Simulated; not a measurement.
# Cu2Ge2Gd2, r2SCAN: a self-consistent calculation at fixed positions

Program: an electronic-structure code (development build), plane waves with its own PAW datasets. The cell is a known structure type with other elements put in, at an estimated volume. It was generated, and needn't be a real material.

## Input

Lengths are in Å, energies in eV and positions fractional. Keys for the starting density, mixing and convergence are left out.

```yaml
crystal:
  lattice:
    - [4.05301209, 0.0, 0.0]
    - [0.0, 4.05301209, 0.0]
    - [0.0, 0.0, 7.69464736]
  atoms:
    - { symbol: Cu, position: [0.75, 0.25, 0.0] }
    - { symbol: Cu, position: [0.25, 0.75, 0.0] }
    - { symbol: Ge, position: [0.25, 0.25, 0.237] }
    - { symbol: Ge, position: [0.75, 0.75, 0.763] }
    - { symbol: Gd, position: [0.25, 0.25, 0.652] }
    - { symbol: Gd, position: [0.75, 0.75, 0.348] }
kpoints:
  mp_grid: { grid: [5, 5, 3], shift: [0.0, 0.0, 0.0] }
magnetization:
  spin_polarized: true
scf:
  occupations: { method: gaussian, width: 0.0101 }
hamiltonian:
  pseudopotentials: { kind: paw }
  xc: r2scan
basis:
  ecutwfc: 500
```

## Result

- Free energy: -40563.7349 eV per cell, -6760.6225 eV per atom (its zero depends on the PAW datasets)
- Energy extrapolated to zero smearing: -40563.7347 eV per cell
- Valence electrons: 102
- k-points at the start of the run: 12
- Spin: collinear
- Total spin moment of the cell: about 14.7 μB

Electrons near each atom are the smooth valence density's integral over a sphere (radii in Å: Cu 1.40, Ge 1.40, Gd 1.40). The spheres may overlap, only waves up to 11 Å⁻¹ are summed, and the values aren't ionic charges. The spin moments are the program's own, from other spheres that don't overlap.

| Atom | Electrons | Spin moment, μB |
|---|---|---|
| Cu 1 | 18.29 | -0.06 |
| Cu 2 | 18.29 | -0.06 |
| Ge 3 | 12.96 | -0.10 |
| Ge 4 | 12.96 | -0.10 |
| Gd 5 | 15.68 | 7.17 |
| Gd 6 | 15.68 | 7.17 |

Long-wave Fourier components of the smooth valence density, as the integral over the cell of the density times exp(-iG·r), in electrons:

| h k l | d, Å | Re | Im |
|---|---|---|---|
| 0 0 1 | 7.695 | 19.7 | 0.00 |
| 0 0 2 | 3.847 | 1.88 | 0.00 |
| 0 1 1 | 3.586 | -1.90 | 0.00 |
| 0 1 -1 | 3.586 | 1.90 | 0.00 |
| 1 0 1 | 3.586 | -1.90 | 0.00 |
| 1 0 -1 | 3.586 | 1.90 | 0.00 |
| 1 1 0 | 2.866 | -10.1 | 0.00 |
| 1 -1 0 | 2.866 | 10.1 | 0.00 |
| 0 1 2 | 2.790 | -21.3 | 0.00 |
| 0 1 -2 | 2.790 | 21.3 | 0.00 |
| 1 0 2 | 2.790 | -21.3 | 0.00 |
| 1 0 -2 | 2.790 | 21.3 | 0.00 |
| 1 1 1 | 2.686 | 37.0 | 0.00 |
| 1 1 -1 | 2.686 | 37.0 | 0.00 |

This state isn't known to be the ground state.
